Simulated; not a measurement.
# Fe2K2S4, r2SCAN +U: a self-consistent calculation at fixed positions

Program: an electronic-structure code (development build), plane waves with its own PAW datasets. The cell is a slab in vacuum. It was generated, and needn't be a real material.

## Input

Lengths are in Å, energies in eV and positions fractional. Keys for the starting density, mixing and convergence are left out.

```yaml
crystal:
  lattice:
    - [5.551337, 0.0, 0.0]
    - [1.388002, 6.644538, 0.0]
    - [0.0, 0.0, 14.16465]
  atoms:
    - { symbol: Fe, position: [0.088975, 0.482932, 0.3859], spin: 4.0 }
    - { symbol: Fe, position: [0.611859, 0.489525, 0.391393], spin: 4.0 }
    - { symbol: K, position: [0.957936, 0.989265, 0.25375] }
    - { symbol: K, position: [0.365784, 0.452965, 0.117742] }
    - { symbol: S, position: [0.888187, 0.259413, 0.00286] }
    - { symbol: S, position: [0.820511, 0.538438, 0.269337] }
    - { symbol: S, position: [0.473209, 0.195368, 0.342437] }
    - { symbol: S, position: [0.491924, 0.875713, 0.108301] }
kpoints:
  mp_grid: { grid: [4, 3, 1], shift: [0.0, 0.0, 0.0] }
magnetization:
  spin_polarized: true
scf:
  occupations: { method: fermi_dirac }
hamiltonian:
  pseudopotentials: { kind: paw }
  xc: r2scan
  hubbard:
    projectors: all-electron-ortho-atomic
    sites: [{ species: Fe, l: d, u_eff: 5.86 }]
basis:
  ecutwfc: 500
```

## Result

- Free energy: -15674.9856 eV per cell, -1959.3732 eV per atom (its zero depends on the PAW datasets)
- Energy extrapolated to zero smearing: -15674.9024 eV per cell
- Valence electrons: 74
- k-points at the start of the run: 7
- Spin: collinear
- Total spin moment of the cell: about -2.0 μB

Electrons near each atom are the smooth valence density's integral over a sphere (radii in Å: Fe 1.40, K 1.40, S 1.32). The spheres may overlap, only waves up to 11 Å⁻¹ are summed, and the values aren't ionic charges. The spin moments are the program's own, from other spheres that don't overlap.

| Atom | Electrons | Spin moment, μB |
|---|---|---|
| Fe 1 | 15.03 | 3.54 |
| Fe 2 | 15.21 | -3.34 |
| K 3 | 7.80 | 0.00 |
| K 4 | 7.80 | 0.00 |
| S 5 | 4.85 | -1.30 |
| S 6 | 5.49 | 0.02 |
| S 7 | 5.22 | 0.04 |
| S 8 | 4.93 | -1.03 |

Long-wave Fourier components of the smooth valence density, as its integral over the cell times exp(-iG·r), in electrons:

| h k l | d, Å | Re | Im |
|---|---|---|---|
| 0 0 1 | 14.165 | -11.2 | -49.0 |
| 0 0 2 | 7.082 | -3.02 | 22.5 |
| 0 1 0 | 6.644 | -28.5 | -9.55 |
| 0 1 1 | 6.016 | 15.2 | 17.5 |
| 0 1 -1 | 6.016 | 21.8 | -16.4 |
| 1 0 0 | 5.434 | -0.61 | 4.50 |
| 1 0 1 | 5.074 | 0.45 | -2.46 |
| 1 0 -1 | 5.074 | -4.62 | -2.67 |
| 0 1 2 | 4.846 | -0.92 | -26.8 |
| 0 1 -2 | 4.846 | -14.8 | 18.5 |
| 0 0 3 | 4.722 | 18.3 | -22.8 |
| 1 1 0 | 4.704 | 2.54 | 0.02 |
| 1 1 1 | 4.464 | 7.30 | -2.16 |
| 1 1 -1 | 4.464 | 1.64 | -0.57 |

This state isn't known to be the ground state.
